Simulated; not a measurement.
# BrNC7H4, r2SCAN: a self-consistent calculation at fixed positions

Program: an electronic-structure code (development build), plane waves with its own PAW datasets. The cell is a slab in vacuum. It was generated, and needn't be a real material.

## Input

Lengths are in Å, energies in eV and positions fractional. Keys for the starting density, mixing and convergence are left out.

```yaml
crystal:
  lattice:
    - [4.153575, 0.0, 0.0]
    - [0.329526, -6.319637, 0.0]
    - [0.0, 0.0, 23.09125689]
  atoms:
    - { symbol: Br, position: [0.565537, 0.136079, 0.4938466] }
    - { symbol: "N", position: [0.771196, 0.471034, 0.58838537] }
    - { symbol: C, position: [0.042257, 0.667239, 0.37023755] }
    - { symbol: C, position: [0.140729, 0.933995, 0.63189531] }
    - { symbol: C, position: [0.128952, 0.616231, 0.42705744] }
    - { symbol: H, position: [0.067453, 0.994517, 0.58534989] }
    - { symbol: H, position: [0.043137, 0.453399, 0.44160126] }
    - { symbol: C, position: [0.303224, 0.016975, 0.38202796] }
    - { symbol: C, position: [0.291857, 0.756431, 0.4651799] }
    - { symbol: H, position: [0.366108, 0.173249, 0.36810469] }
    - { symbol: H, position: [0.351744, 0.68557, 0.5124247] }
    - { symbol: C, position: [0.367652, 0.940122, 0.43780637] }
    - { symbol: C, position: [0.925051, 0.603273, 0.61685535] }
kpoints:
  mp_grid: { grid: [4, 3, 1], shift: [0.0, 0.5, 0.0] }
magnetization:
  spin_polarized: false
scf:
  occupations: { method: fermi_dirac }
  lower_state_search: "off"
hamiltonian:
  pseudopotentials: { kind: paw }
  xc: r2scan
efield:
  axis: 3
  dipole_correction: true
  amplitude: -0.169
basis:
  ecutwfc: 500
```

## Result

- Free energy: -4985.1148 eV per cell, -383.4704 eV per atom (its zero depends on the PAW datasets)
- Energy extrapolated to zero smearing: -4985.0662 eV per cell
- Valence electrons: 44
- k-points at the start of the run: 7
- Spin: not polarised

Electrons near each atom are the smooth valence density's integral over a sphere (radii in Å: Br 1.40, N 1.02, C 1.06, H 0.66). The spheres may overlap, only waves up to 11 Å⁻¹ are summed, and the values aren't ionic charges.

| Atom | Electrons |
|---|---|
| Br 1 | 6.13 |
| N 2 | 4.99 |
| C 3 | 3.56 |
| C 4 | 3.12 |
| C 5 | 4.58 |
| H 6 | 0.79 |
| H 7 | 0.77 |
| C 8 | 4.01 |
| C 9 | 4.43 |
| H 10 | 0.85 |
| H 11 | 0.72 |
| C 12 | 4.49 |
| C 13 | 4.03 |

Long-wave Fourier components of the smooth valence density, as its integral over the cell times exp(-iG·r), in electrons:

| h k l | d, Å | Re | Im |
|---|---|---|---|
| 0 0 1 | 23.091 | -36.8 | -2.21 |
| 0 0 2 | 11.546 | 19.3 | 4.08 |
| 0 0 3 | 7.697 | -1.06 | -5.43 |
| 0 1 0 | 6.320 | 2.10 | 7.94 |
| 0 1 1 | 6.096 | -0.45 | -8.83 |
| 0 1 -1 | 6.096 | -3.35 | -3.03 |
| 0 0 4 | 5.773 | -9.56 | 6.29 |
| 0 1 2 | 5.543 | -1.14 | 6.29 |
| 0 1 -2 | 5.543 | 4.43 | -3.89 |
| 0 1 3 | 4.884 | 1.84 | -2.50 |
| 0 1 -3 | 4.884 | -5.88 | 9.21 |
| 0 0 5 | 4.618 | 10.1 | -6.74 |
| 0 1 4 | 4.262 | -1.20 | -0.65 |
| 0 1 -4 | 4.262 | 7.74 | -10.1 |

This state isn't known to be the ground state.
